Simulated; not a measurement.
# Se4Pd2O10, a composed functional: a self-consistent calculation at fixed positions

Program: an electronic-structure code (development build), plane waves with its own PAW datasets. The cell matches entry 4333284 of the Crystallography Open Database, at 1.026 times its volume per atom.

## Input

Lengths are in Å, energies in eV and positions fractional. Keys for the starting density, mixing and convergence are left out.

```yaml
crystal:
  lattice:
    - [6.15050826, 2.79852765, 0.0]
    - [6.15050826, -2.79852765, 0.0]
    - [2.23164175, 0.0, -6.90927735]
  atoms:
    - { symbol: Se, position: [0.45063, 0.27225, 0.3207] }
    - { symbol: Se, position: [0.72775, 0.54937, 0.1793] }
    - { symbol: Se, position: [0.54937, 0.72775, 0.6793] }
    - { symbol: Se, position: [0.27225, 0.45063, 0.8207] }
    - { symbol: Pd, position: [0.0, 0.0, 0.5] }
    - { symbol: Pd, position: [0.0, 0.0, 0.0] }
    - { symbol: O, position: [0.6414, 0.1014, 0.5029] }
    - { symbol: O, position: [0.8986, 0.3586, 0.9971] }
    - { symbol: O, position: [0.3586, 0.8986, 0.4971] }
    - { symbol: O, position: [0.1014, 0.6414, 0.0029] }
    - { symbol: O, position: [0.4484, 0.5516, 0.25] }
    - { symbol: O, position: [0.5516, 0.4484, 0.75] }
    - { symbol: O, position: [0.6422, 0.0998, 0.1313] }
    - { symbol: O, position: [0.9002, 0.3578, 0.3687] }
    - { symbol: O, position: [0.3578, 0.9002, 0.8687] }
    - { symbol: O, position: [0.0998, 0.6422, 0.6313] }
kpoints:
  mp_grid: { grid: [4, 4, 3], shift: [0.0, 0.0, 0.5] }
magnetization:
  spin_polarized: false
scf:
  occupations: { method: fermi_dirac, width: 0.0939 }
  lower_state_search: "off"
hamiltonian:
  pseudopotentials: { kind: paw }
  xc: { exchange: r2scan, correlation: pbesol }
basis:
  ecutwfc: 500
```

## Result

- Free energy: -41607.9481 eV per cell, -2600.4968 eV per atom (its zero depends on the PAW datasets)
- Energy extrapolated to zero smearing: -41607.9479 eV per cell
- Valence electrons: 160
- k-points at the start of the run: 17
- Spin: not polarised

Electrons near each atom are the smooth valence density's integral over a sphere (radii in Å: Se 1.40, Pd 1.40, O 0.95). The spheres may overlap, only waves up to 11 Å⁻¹ are summed, and the values aren't ionic charges.

| Atom | Electrons |
|---|---|
| Se 1 | 16.47 |
| Se 2 | 16.47 |
| Se 3 | 16.47 |
| Se 4 | 16.47 |
| Pd 5 | 17.39 |
| Pd 6 | 17.39 |
| O 7 | 5.79 |
| O 8 | 5.79 |
| O 9 | 5.79 |
| O 10 | 5.79 |
| O 11 | 5.80 |
| O 12 | 5.80 |
| O 13 | 5.79 |
| O 14 | 5.79 |
| O 15 | 5.79 |
| O 16 | 5.79 |

Long-wave Fourier components of the smooth valence density, as its integral over the cell times exp(-iG·r), in electrons:

| h k l | d, Å | Re | Im |
|---|---|---|---|
| 1 1 0 | 5.853 | 31.0 | 0.00 |
| 0 1 0 | 5.050 | -5.30 | 0.00 |
| 1 0 0 | 5.050 | -5.30 | 0.00 |
| 0 1 1 | 4.362 | -36.1 | 0.00 |
| 1 0 1 | 4.362 | 36.1 | 0.00 |
| 1 0 -1 | 3.841 | -8.39 | 0.00 |
| 0 1 -1 | 3.841 | 8.39 | 0.00 |
| 1 1 2 | 3.480 | 4.87 | 0.00 |
| 0 0 2 | 3.455 | 4.74 | 0.00 |
| 1 2 1 | 3.232 | 22.3 | 0.00 |
| 2 1 1 | 3.232 | -22.3 | 0.00 |
| 1 2 0 | 3.201 | 44.2 | 0.00 |
| 2 1 0 | 3.201 | 44.2 | 0.00 |
| 0 1 2 | 3.046 | 71.2 | 0.00 |

This state isn't known to be the ground state.
